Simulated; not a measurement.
# Zn2As2Yb, PBE: a self-consistent calculation at fixed positions

Program: an electronic-structure code (development build), plane waves with its own PAW datasets. The cell is disordered. It was generated, and needn't be a real material.

## Input

Lengths are in Å, energies in eV and positions fractional. Keys for the starting density, mixing and convergence are left out.

```yaml
crystal:
  lattice:
    - [4.171896, -0.276027, 0.791624]
    - [0.028907, 4.909237, -0.816672]
    - [-0.587935, 0.713084, 5.149233]
  atoms:
    - { symbol: Zn, position: [0.111616, 0.53119, 0.901035] }
    - { symbol: Zn, position: [0.783027, 0.182377, 0.658667] }
    - { symbol: As, position: [0.814433, 0.180825, 0.175816] }
    - { symbol: As, position: [0.625613, 0.761482, 0.886527] }
    - { symbol: Yb, position: [0.266896, 0.82306, 0.40163] }
kpoints:
  mp_grid: { grid: [4, 4, 4], shift: [0.5, 0.5, 0.0] }
magnetization:
  spin_polarized: false
scf:
  occupations: { method: fermi_dirac }
  lower_state_search: "off"
hamiltonian:
  pseudopotentials: { kind: paw }
  xc: pbe
basis:
  ecutwfc: 420
```

## Result

- Free energy: -30146.2137 eV per cell, -6029.2427 eV per atom (its zero depends on the PAW datasets)
- Energy extrapolated to zero smearing: -30146.1581 eV per cell
- Valence electrons: 78
- k-points at the start of the run: 32
- Spin: not polarised

Electrons near each atom are the smooth valence density's integral over a sphere (radii in Å: Zn 1.40, As 1.40, Yb 1.40). The spheres may overlap, only waves up to 11 Å⁻¹ are summed, and the values aren't ionic charges.

| Atom | Electrons |
|---|---|
| Zn 1 | 11.49 |
| Zn 2 | 11.34 |
| As 3 | 14.11 |
| As 4 | 14.19 |
| Yb 5 | 22.03 |

Long-wave Fourier components of the smooth valence density, as its integral over the cell times exp(-iG·r), in electrons:

| h k l | d, Å | Re | Im |
|---|---|---|---|
| 0 0 1 | 5.220 | 1.60 | -0.21 |
| 0 1 0 | 4.956 | 9.44 | 11.9 |
| 1 0 0 | 4.230 | 3.74 | 3.66 |
| 0 1 -1 | 3.634 | -12.2 | 7.24 |
| 0 1 1 | 3.555 | -14.2 | -13.7 |
| 1 0 1 | 3.391 | -8.00 | 12.9 |
| 1 -1 0 | 3.366 | -31.5 | 19.7 |
| 1 0 -1 | 3.191 | 12.1 | 16.6 |
| 1 1 0 | 3.087 | 19.5 | -6.85 |
| 1 -1 1 | 2.915 | 3.99 | 23.0 |
| 1 -1 -1 | 2.749 | 19.5 | 4.80 |
| 1 1 1 | 2.695 | -25.5 | -10.7 |
| 1 1 -1 | 2.622 | -14.1 | 22.8 |
| 0 0 2 | 2.610 | 0.08 | 16.1 |

This state isn't known to be the ground state.
